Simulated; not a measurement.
# In4As4Ca2, a composed functional: a self-consistent calculation at fixed positions

Program: an electronic-structure code (development build), plane waves with its own PAW datasets. The cell is strained, with displaced atoms. It was generated, and needn't be a real material.

## Input

Lengths are in Å, energies in eV and positions fractional. Keys for the starting density, mixing and convergence are left out.

```yaml
crystal:
  lattice:
    - [4.107059, -0.010543, -0.005051]
    - [-2.06266, 3.576861, 0.002085]
    - [-0.021583, -0.002175, 17.626848]
  atoms:
    - { symbol: In, position: [0.287853, 0.67192, 0.178646] }
    - { symbol: In, position: [0.730175, 0.375728, 0.680418] }
    - { symbol: In, position: [0.330259, 0.631991, 0.337492] }
    - { symbol: In, position: [0.685499, 0.376725, 0.817358] }
    - { symbol: As, position: [0.277293, 0.611155, 0.604448] }
    - { symbol: As, position: [0.692392, 0.370856, 0.091106] }
    - { symbol: As, position: [0.303104, 0.646572, 0.881229] }
    - { symbol: As, position: [0.590126, 0.34286, 0.392711] }
    - { symbol: Ca, position: [0.981836, 0.029679, 0.993182] }
    - { symbol: Ca, position: [0.067309, 0.010143, 0.482286] }
kpoints:
  mp_grid: { grid: [5, 5, 1], shift: [0.0, 0.0, 0.0] }
magnetization:
  spin_polarized: false
scf:
  occupations: { method: fermi_dirac }
  lower_state_search: "off"
hamiltonian:
  pseudopotentials: { kind: paw }
  xc: { exchange: r2scan, correlation: pbesol }
basis:
  ecutwfc: 500
```

## Result

- Free energy: -45618.5674 eV per cell, -4561.8567 eV per atom (its zero depends on the PAW datasets)
- Energy extrapolated to zero smearing: -45618.5509 eV per cell
- Valence electrons: 132
- k-points at the start of the run: 13
- Spin: not polarised

Electrons near each atom are the smooth valence density's integral over a sphere (radii in Å: In 1.40, As 1.40, Ca 1.40). The spheres may overlap, only waves up to 11 Å⁻¹ are summed, and the values aren't ionic charges.

| Atom | Electrons |
|---|---|
| In 1 | 11.36 |
| In 2 | 11.65 |
| In 3 | 11.72 |
| In 4 | 11.69 |
| As 5 | 14.25 |
| As 6 | 14.20 |
| As 7 | 14.32 |
| As 8 | 14.64 |
| Ca 9 | 8.41 |
| Ca 10 | 8.55 |

Long-wave Fourier components of the smooth valence density, as its integral over the cell times exp(-iG·r), in electrons:

| h k l | d, Å | Re | Im |
|---|---|---|---|
| 0 0 1 | 17.627 | -1.21 | 2.00 |
| 0 0 2 | 8.813 | 3.09 | 5.10 |
| 0 0 3 | 5.876 | 1.51 | -8.48 |
| 0 0 4 | 4.407 | -39.2 | -2.35 |
| 0 1 0 | 3.572 | -39.2 | -1.13 |
| 1 -1 0 | 3.568 | -22.3 | -3.69 |
| 1 0 0 | 3.553 | -17.8 | -6.58 |
| 0 0 5 | 3.525 | 6.43 | -6.47 |
| 0 1 -1 | 3.501 | -1.06 | 5.40 |
| 0 1 1 | 3.500 | 3.91 | -4.09 |
| 1 -1 -1 | 3.499 | -5.05 | 6.45 |
| 1 -1 1 | 3.496 | -4.18 | -3.51 |
| 1 0 -1 | 3.484 | 9.43 | 3.05 |
| 1 0 1 | 3.481 | -1.91 | 13.6 |

This state isn't known to be the ground state.
